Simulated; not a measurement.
# ClLuO4Bi2, PBE: a self-consistent calculation at fixed positions

Program: an electronic-structure code (development build), plane waves with its own PAW datasets. The cell matches entry 1526508 of the Crystallography Open Database, at 1.001 times its volume per atom.

## Input

Lengths are in Å, energies in eV and positions fractional. Keys for the starting density, mixing and convergence are left out.

```yaml
crystal:
  lattice:
    - [3.824766, 0.0, 0.0]
    - [0.0, 3.824766, 0.0]
    - [0.0, 0.0, 8.859628]
  atoms:
    - { symbol: Cl, position: [0.0, 0.0, 0.5] }
    - { symbol: Lu, position: [0.0, 0.0, 0.0] }
    - { symbol: O, position: [0.5, 0.0, 0.848] }
    - { symbol: O, position: [0.0, 0.5, 0.848] }
    - { symbol: O, position: [0.5, 0.0, 0.152] }
    - { symbol: O, position: [0.0, 0.5, 0.152] }
    - { symbol: Bi, position: [0.5, 0.5, 0.7193] }
    - { symbol: Bi, position: [0.5, 0.5, 0.2807] }
kpoints:
  mp_grid: { grid: [5, 5, 2], shift: [0.5, 0.5, 0.5] }
magnetization:
  spin_polarized: false
scf:
  occupations: { method: fermi_dirac }
  lower_state_search: "off"
hamiltonian:
  pseudopotentials: { kind: paw }
  xc: pbe
basis:
  ecutwfc: 420
```

## Result

- Free energy: -42880.7342 eV per cell, -5360.0918 eV per atom (its zero depends on the PAW datasets)
- Energy extrapolated to zero smearing: -42880.7342 eV per cell
- Valence electrons: 86
- k-points at the start of the run: 6
- Spin: not polarised

Electrons near each atom are the smooth valence density's integral over a sphere (radii in Å: Cl 1.28, Lu 1.40, O 0.95, Bi 1.40). The spheres may overlap, only waves up to 11 Å⁻¹ are summed, and the values aren't ionic charges.

| Atom | Electrons |
|---|---|
| Cl 1 | 6.20 |
| Lu 2 | 22.98 |
| O 3 | 5.71 |
| O 4 | 5.71 |
| O 5 | 5.71 |
| O 6 | 5.71 |
| Bi 7 | 12.77 |
| Bi 8 | 12.77 |

Long-wave Fourier components of the smooth valence density, as its integral over the cell times exp(-iG·r), in electrons:

| h k l | d, Å | Re | Im |
|---|---|---|---|
| 0 0 1 | 8.860 | 25.4 | 0.00 |
| 0 0 2 | 4.430 | -1.22 | 0.00 |
| 0 1 0 | 3.825 | 4.74 | 0.00 |
| 1 0 0 | 3.825 | 4.74 | 0.00 |
| 0 1 1 | 3.511 | 18.0 | 0.00 |
| 0 1 -1 | 3.511 | 18.0 | 0.00 |
| 1 0 1 | 3.511 | 18.0 | 0.00 |
| 1 0 -1 | 3.511 | 18.0 | 0.00 |
| 0 0 3 | 2.953 | 4.83 | 0.00 |
| 0 1 2 | 2.895 | 34.2 | 0.00 |
| 0 1 -2 | 2.895 | 34.2 | 0.00 |
| 1 0 2 | 2.895 | 34.2 | 0.00 |
| 1 0 -2 | 2.895 | 34.2 | 0.00 |
| 1 1 0 | 2.704 | 16.3 | 0.00 |

This state isn't known to be the ground state.
